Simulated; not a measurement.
# Ru6Cd2, PBEsol with spin-orbit coupling: a self-consistent calculation at fixed positions

Program: an electronic-structure code (development build), plane waves with its own PAW datasets. The cell is a known structure type with other elements put in, at an estimated volume. It was generated, and needn't be a real material.

## Input

Lengths are in Å, energies in eV and positions fractional. Keys for the starting density, mixing and convergence are left out.

```yaml
crystal:
  lattice:
    - [0.0, 0.0, 6.087316]
    - [4.901506, -3.470838, 3.043658]
    - [4.901506, 3.470838, -3.043658]
  atoms:
    - { symbol: Ru, position: [0.5, 0.0, 0.5] }
    - { symbol: Ru, position: [0.0, 0.0, 0.5] }
    - { symbol: Ru, position: [0.5, 0.5, 0.0] }
    - { symbol: Ru, position: [0.0, 0.5, 0.0] }
    - { symbol: Cd, position: [0.5, 0.0, 0.0] }
    - { symbol: Ru, position: [0.5, 0.5, 0.5] }
    - { symbol: Ru, position: [0.0, 0.5, 0.5] }
    - { symbol: Cd, position: [0.0, 0.0, 0.0] }
kpoints:
  mp_grid: { grid: [4, 3, 3], shift: [0.0, 0.0, 0.0] }
magnetization:
  noncollinear: true
  spin_orbit: true
scf:
  occupations: { method: fermi_dirac, width: 0.0553 }
hamiltonian:
  pseudopotentials: { kind: paw_fr }
  xc: pbesol
basis:
  ecutwfc: 420
```

## Result

- Free energy: -51261.1015 eV per cell, -6407.6377 eV per atom (its zero depends on the PAW datasets)
- Energy extrapolated to zero smearing: -51260.9617 eV per cell
- Valence electrons: 136
- k-points at the start of the run: 14
- Spin: spinor wavefunctions, with every site's spin moment under 0.01 μB

Electrons near each atom are the smooth valence density's integral over a sphere (radii in Å: Ru 1.40, Cd 1.40). The spheres may overlap, only waves up to 11 Å⁻¹ are summed, and the values aren't ionic charges.

| Atom | Electrons |
|---|---|
| Ru 1 | 14.44 |
| Ru 2 | 14.44 |
| Ru 3 | 14.44 |
| Ru 4 | 14.44 |
| Cd 5 | 18.52 |
| Ru 6 | 14.41 |
| Ru 7 | 14.41 |
| Cd 8 | 18.52 |

Long-wave Fourier components of the smooth valence density, as its integral over the cell times exp(-iG·r), in electrons:

| h k l | d, Å | Re | Im |
|---|---|---|---|
| 0 0 1 | 5.665 | 7.78 | 0.00 |
| 0 1 0 | 5.665 | 7.78 | 0.00 |
| 0 1 1 | 4.902 | 7.76 | 0.00 |
| 0 1 -1 | 3.471 | 7.74 | 0.00 |
| 2 1 -1 | 3.044 | 7.74 | 0.00 |
| 0 1 2 | 2.957 | 7.73 | 0.00 |
| 0 2 1 | 2.957 | 7.73 | 0.00 |
| 0 0 2 | 2.833 | 79.9 | 0.00 |
| 0 2 0 | 2.833 | 79.9 | 0.00 |
| 2 0 -1 | 2.681 | 7.67 | 0.00 |
| 2 1 0 | 2.681 | 7.67 | 0.00 |
| 2 1 -2 | 2.681 | 7.69 | 0.00 |
| 2 2 -1 | 2.681 | 7.69 | 0.00 |
| 2 0 -2 | 2.586 | 73.1 | 0.00 |

A later search on this cell and these settings reached a state 154 meV per atom lower, so the state above isn't the ground state.
